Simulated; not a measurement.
# CsSe6Tl, PBE with spin-orbit coupling: a self-consistent calculation at fixed positions

Program: an electronic-structure code (development build), plane waves with its own PAW datasets. The cell is a known structure type with other elements put in, at an estimated volume. It was generated, and needn't be a real material.

## Input

Lengths are in Å, energies in eV and positions fractional. Keys for the starting density, mixing and convergence are left out.

```yaml
crystal:
  lattice:
    - [4.709019, 2.718749, 3.27553]
    - [-4.709019, 2.718749, 3.27553]
    - [0.0, -5.43751, 3.27553]
  atoms:
    - { symbol: Cs, position: [0.5, 0.5, 0.5] }
    - { symbol: Se, position: [0.716, 0.789, 0.103] }
    - { symbol: Se, position: [0.103, 0.716, 0.789] }
    - { symbol: Se, position: [0.789, 0.103, 0.716] }
    - { symbol: Se, position: [0.284, 0.211, 0.897] }
    - { symbol: Se, position: [0.897, 0.284, 0.211] }
    - { symbol: Se, position: [0.211, 0.897, 0.284] }
    - { symbol: Tl, position: [0.0, 0.0, 0.0] }
kpoints:
  mp_grid: { grid: [3, 3, 3], shift: [0.0, 0.0, 0.0] }
magnetization:
  noncollinear: true
  spin_orbit: true
scf:
  occupations: { method: cold, width: 0.1197 }
hamiltonian:
  pseudopotentials: { kind: paw_fr }
  xc: pbe
basis:
  ecutwfc: 420
```

## Result

- Free energy: -49961.9994 eV per cell, -6245.2499 eV per atom (its zero depends on the PAW datasets)
- Energy extrapolated to zero smearing: -49961.9955 eV per cell
- Valence electrons: 118
- k-points at the start of the run: 6
- Spin: spinor wavefunctions, with every site's spin moment under 0.01 μB

Electrons near each atom are the smooth valence density's integral over a sphere (radii in Å: Cs 1.40, Se 1.40, Tl 1.40). The spheres may overlap, only waves up to 11 Å⁻¹ are summed, and the values aren't ionic charges.

| Atom | Electrons |
|---|---|
| Cs 1 | 6.70 |
| Se 2 | 14.94 |
| Se 3 | 14.94 |
| Se 4 | 14.94 |
| Se 5 | 14.94 |
| Se 6 | 14.94 |
| Se 7 | 14.94 |
| Tl 8 | 12.38 |

Long-wave Fourier components of the smooth valence density, as its integral over the cell times exp(-iG·r), in electrons:

| h k l | d, Å | Re | Im |
|---|---|---|---|
| 0 1 0 | 6.276 | 28.1 | 0.00 |
| 0 0 1 | 6.276 | 28.1 | 0.00 |
| 1 0 0 | 6.276 | 28.1 | 0.00 |
| 0 1 -1 | 4.709 | 8.28 | 0.00 |
| 1 0 -1 | 4.709 | 8.28 | 0.00 |
| 1 -1 0 | 4.709 | 8.28 | 0.00 |
| 0 1 1 | 4.209 | 18.9 | 0.00 |
| 1 0 1 | 4.209 | 18.9 | 0.00 |
| 1 1 0 | 4.209 | 18.9 | 0.00 |
| 1 1 -1 | 3.767 | 18.9 | 0.00 |
| 1 -1 1 | 3.767 | 18.9 | 0.00 |
| 1 -1 -1 | 3.767 | 18.9 | 0.00 |
| 1 1 1 | 3.276 | -49.3 | 0.00 |
| 0 2 0 | 3.138 | -23.6 | 0.00 |

This state isn't known to be the ground state.
